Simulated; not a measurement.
# O16Se8, r2SCAN: a self-consistent calculation at fixed positions

Program: an electronic-structure code (development build), plane waves with its own PAW datasets. The cell is disordered. It was generated, and needn't be a real material.

## Input

Lengths are in Å, energies in eV and positions fractional. Keys for the starting density, mixing and convergence are left out.

```yaml
crystal:
  lattice:
    - [7.561705, 0.549257, 0.283097]
    - [1.885901, 7.842065, -0.40884]
    - [0.060646, 0.83808, 6.524569]
  atoms:
    - { symbol: O, position: [0.140406, 0.771813, 0.9925] }
    - { symbol: O, position: [0.82923, 0.404712, 0.016121] }
    - { symbol: O, position: [0.421721, 0.353856, 0.129055] }
    - { symbol: O, position: [0.697032, 0.592407, 0.756724] }
    - { symbol: O, position: [0.402509, 0.631706, 0.839495] }
    - { symbol: O, position: [0.916643, 0.351851, 0.695516] }
    - { symbol: O, position: [0.489597, 0.633073, 0.513997] }
    - { symbol: O, position: [0.024031, 0.63709, 0.780419] }
    - { symbol: O, position: [0.556678, 0.569719, 0.12204] }
    - { symbol: O, position: [0.154597, 0.146711, 0.581766] }
    - { symbol: O, position: [0.366387, 0.835072, 0.134374] }
    - { symbol: O, position: [0.316855, 0.902736, 0.453033] }
    - { symbol: O, position: [0.19748, 0.692424, 0.401954] }
    - { symbol: O, position: [0.996975, 0.983389, 0.773554] }
    - { symbol: O, position: [0.602747, 0.068531, 0.211325] }
    - { symbol: O, position: [0.749774, 0.718761, 0.023155] }
    - { symbol: Se, position: [0.181476, 0.197243, 0.967814] }
    - { symbol: Se, position: [0.994623, 0.998869, 0.267978] }
    - { symbol: Se, position: [0.669601, 0.204243, 0.850037] }
    - { symbol: Se, position: [0.030768, 0.42951, 0.317465] }
    - { symbol: Se, position: [0.68437, 0.313698, 0.395024] }
    - { symbol: Se, position: [0.316754, 0.405076, 0.630601] }
    - { symbol: Se, position: [0.497469, 0.918898, 0.777164] }
    - { symbol: Se, position: [0.753993, 0.773623, 0.42008] }
kpoints:
  mp_grid: { grid: [3, 3, 3], shift: [0.0, 0.0, 0.5] }
magnetization:
  spin_polarized: false
scf:
  occupations: { method: fermi_dirac, width: 0.1211 }
  lower_state_search: "off"
hamiltonian:
  pseudopotentials: { kind: paw }
  xc: r2scan
basis:
  ecutwfc: 500
```

## Result

- Free energy: -52836.0678 eV per cell, -2201.5028 eV per atom (its zero depends on the PAW datasets)
- Energy extrapolated to zero smearing: -52835.4773 eV per cell
- Valence electrons: 224
- k-points at the start of the run: 14
- Spin: not polarised

Electrons near each atom are the smooth valence density's integral over a sphere (radii in Å: O 0.95, Se 1.40). The spheres may overlap, only waves up to 11 Å⁻¹ are summed, and the values aren't ionic charges.

| Atom | Electrons |
|---|---|
| O 1 | 5.08 |
| O 2 | 5.20 |
| O 3 | 5.20 |
| O 4 | 5.15 |
| O 5 | 5.13 |
| O 6 | 5.20 |
| O 7 | 5.18 |
| O 8 | 5.12 |
| O 9 | 5.09 |
| O 10 | 5.19 |
| O 11 | 5.13 |
| O 12 | 5.14 |
| O 13 | 5.17 |
| O 14 | 5.14 |
| O 15 | 5.21 |
| O 16 | 5.14 |
| Se 17 | 14.36 |
| Se 18 | 14.34 |
| Se 19 | 14.32 |
| Se 20 | 14.37 |
| Se 21 | 14.36 |
| Se 22 | 14.35 |
| Se 23 | 14.32 |
| Se 24 | 14.32 |

Long-wave Fourier components of the smooth valence density, as its integral over the cell times exp(-iG·r), in electrons:

| h k l | d, Å | Re | Im |
|---|---|---|---|
| 0 1 0 | 7.686 | -5.85 | -9.95 |
| 1 0 0 | 7.230 | -3.55 | 4.93 |
| 0 0 1 | 6.556 | -3.76 | 2.38 |
| 1 1 0 | 6.284 | 2.69 | -13.3 |
| 0 1 1 | 5.148 | 16.3 | -8.07 |
| 1 0 1 | 4.942 | 5.84 | -22.9 |
| 0 1 -1 | 4.842 | 7.27 | -6.71 |
| 1 0 -1 | 4.776 | -11.8 | 16.4 |
| 1 1 1 | 4.731 | 0.77 | -16.7 |
| 1 -1 0 | 4.623 | 3.05 | 6.47 |
| 1 1 -1 | 4.365 | 0.18 | 2.80 |
| 1 2 0 | 3.911 | 13.9 | -15.8 |
| 0 2 0 | 3.843 | -13.5 | 18.4 |
| 1 -1 -1 | 3.806 | 2.84 | -3.47 |

This state isn't known to be the ground state.
